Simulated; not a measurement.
# Ni4Li2Sn5Sm, r2SCAN: a self-consistent calculation at fixed positions

Program: an electronic-structure code (development build), plane waves with its own PAW datasets. The cell is a stack of two films. It was generated, and needn't be a real material.

## Input

Lengths are in Å, energies in eV and positions fractional. Keys for the starting density, mixing and convergence are left out.

```yaml
crystal:
  lattice:
    - [4.524934, 0.028096, -0.00663]
    - [-0.028096, -4.554865, 0.06512]
    - [-0.016148, -0.158594, 11.282538]
  atoms:
    - { symbol: Ni, position: [0.629733, 0.335558, 0.187552] }
    - { symbol: Ni, position: [0.13188, 0.823054, 0.433634] }
    - { symbol: Ni, position: [0.136121, 0.819488, 0.18985] }
    - { symbol: Ni, position: [0.635601, 0.339155, 0.430888] }
    - { symbol: Li, position: [0.631109, 0.820163, 0.06499] }
    - { symbol: Li, position: [0.141042, 0.338576, 0.312884] }
    - { symbol: Sn, position: [0.133213, 0.343585, 0.059343] }
    - { symbol: Sn, position: [0.648897, 0.839137, 0.315023] }
    - { symbol: Sm, position: [0.378281, 0.179977, 0.61767] }
    - { symbol: Sn, position: [0.88443, 0.193701, 0.853311] }
    - { symbol: Sn, position: [0.3667, 0.697557, 0.846522] }
    - { symbol: Sn, position: [0.873578, 0.686906, 0.618524] }
kpoints:
  mp_grid: { grid: [4, 4, 2], shift: [0.5, 0.0, 0.0] }
magnetization:
  spin_polarized: false
scf:
  occupations: { method: fermi_dirac }
  lower_state_search: standard
hamiltonian:
  pseudopotentials: { kind: paw }
  xc: r2scan
basis:
  ecutwfc: 500
```

## Result

- Free energy: -62238.7424 eV per cell, -5186.5619 eV per atom (its zero depends on the PAW datasets)
- Energy extrapolated to zero smearing: -62238.5813 eV per cell
- Valence electrons: 164
- k-points at the start of the run: 16
- Spin: not polarised

Electrons near each atom are the smooth valence density's integral over a sphere (radii in Å: Ni 1.38, Li 1.40, Sn 1.40, Sm 1.40). The spheres may overlap, only waves up to 11 Å⁻¹ are summed, and the values aren't ionic charges.

| Atom | Electrons |
|---|---|
| Ni 1 | 17.53 |
| Ni 2 | 17.61 |
| Ni 3 | 17.52 |
| Ni 4 | 17.58 |
| Li 5 | 2.82 |
| Li 6 | 2.96 |
| Sn 7 | 12.38 |
| Sn 8 | 12.47 |
| Sm 9 | 13.79 |
| Sn 10 | 12.24 |
| Sn 11 | 12.20 |
| Sn 12 | 12.33 |

Long-wave Fourier components of the smooth valence density, as its integral over the cell times exp(-iG·r), in electrons:

| h k l | d, Å | Re | Im |
|---|---|---|---|
| 0 0 1 | 11.279 | -15.5 | -27.2 |
| 0 0 2 | 5.639 | -6.49 | -0.05 |
| 0 1 0 | 4.553 | -2.20 | 1.16 |
| 1 0 0 | 4.525 | 0.40 | -0.96 |
| 0 1 1 | 4.264 | -1.09 | -9.09 |
| 1 0 -1 | 4.203 | 2.90 | -11.0 |
| 1 0 1 | 4.196 | 12.4 | -5.57 |
| 0 1 -1 | 4.181 | -10.8 | -9.70 |
| 0 0 3 | 3.760 | -26.2 | -1.29 |
| 0 1 2 | 3.593 | -14.2 | -4.21 |
| 1 0 -2 | 3.534 | 15.3 | -2.75 |
| 1 0 2 | 3.525 | -0.91 | -11.3 |
| 0 1 -2 | 3.495 | 3.25 | -14.5 |
| 1 -1 0 | 3.229 | -13.1 | -34.2 |

This state isn't known to be the ground state.
